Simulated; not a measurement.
# O2La, PBE: a self-consistent calculation at fixed positions

Program: an electronic-structure code (development build), plane waves with its own PAW datasets. The cell is a crystal's, with a point defect. It was generated, and needn't be a real material.

## Input

Lengths are in Å, energies in eV and positions fractional. Keys for the starting density, mixing and convergence are left out.

```yaml
crystal:
  lattice:
    - [-0.001605, 3.538234, -0.00754]
    - [3.566787, -0.001605, -0.02636]
    - [1.805587, 1.774892, -3.100244]
  atoms:
    - { symbol: O, position: [0.208889, 0.817154, 0.556032] }
    - { symbol: O, position: [0.833518, 0.217011, 0.465585] }
    - { symbol: La, position: [0.001541, 0.935548, 0.074115] }
kpoints:
  mp_grid: { grid: [6, 6, 6], shift: [0.5, 0.5, 0.0] }
magnetization:
  spin_polarized: false
scf:
  occupations: { method: fermi_dirac, width: 0.0317 }
hamiltonian:
  pseudopotentials: { kind: paw }
  xc: pbe
basis:
  ecutwfc: 420
```

## Result

- Free energy: -7385.3189 eV per cell, -2461.7730 eV per atom (its zero depends on the PAW datasets)
- Energy extrapolated to zero smearing: -7385.3133 eV per cell
- Valence electrons: 23
- k-points at the start of the run: 108
- Spin: not polarised

Electrons near each atom are the smooth valence density's integral over a sphere (radii in Å: O 0.95, La 1.40). The spheres may overlap, only waves up to 11 Å⁻¹ are summed, and the values aren't ionic charges.

| Atom | Electrons |
|---|---|
| O 1 | 5.71 |
| O 2 | 5.72 |
| La 3 | 8.77 |

Long-wave Fourier components of the smooth valence density, as its integral over the cell times exp(-iG·r), in electrons:

| h k l | d, Å | Re | Im |
|---|---|---|---|
| 0 1 1 | 3.107 | -0.69 | 0.62 |
| 0 0 1 | 3.083 | -4.94 | -1.34 |
| 1 0 1 | 3.075 | 2.95 | -1.80 |
| 0 1 0 | 3.068 | 6.75 | 1.39 |
| 1 0 0 | 3.063 | 7.78 | -0.50 |
| 1 -1 0 | 2.513 | -3.46 | -1.01 |
| 1 1 1 | 2.511 | -4.39 | 2.12 |
| 1 1 2 | 1.960 | 5.92 | -2.55 |
| 1 -1 -1 | 1.955 | 4.57 | 0.20 |
| 1 -1 1 | 1.941 | 6.18 | -1.48 |
| 1 1 0 | 1.934 | 6.61 | -0.88 |
| 0 1 2 | 1.792 | 4.57 | -1.35 |
| 0 2 1 | 1.783 | 3.81 | -0.62 |
| 1 0 2 | 1.781 | -0.36 | -0.41 |

This state isn't known to be the ground state.
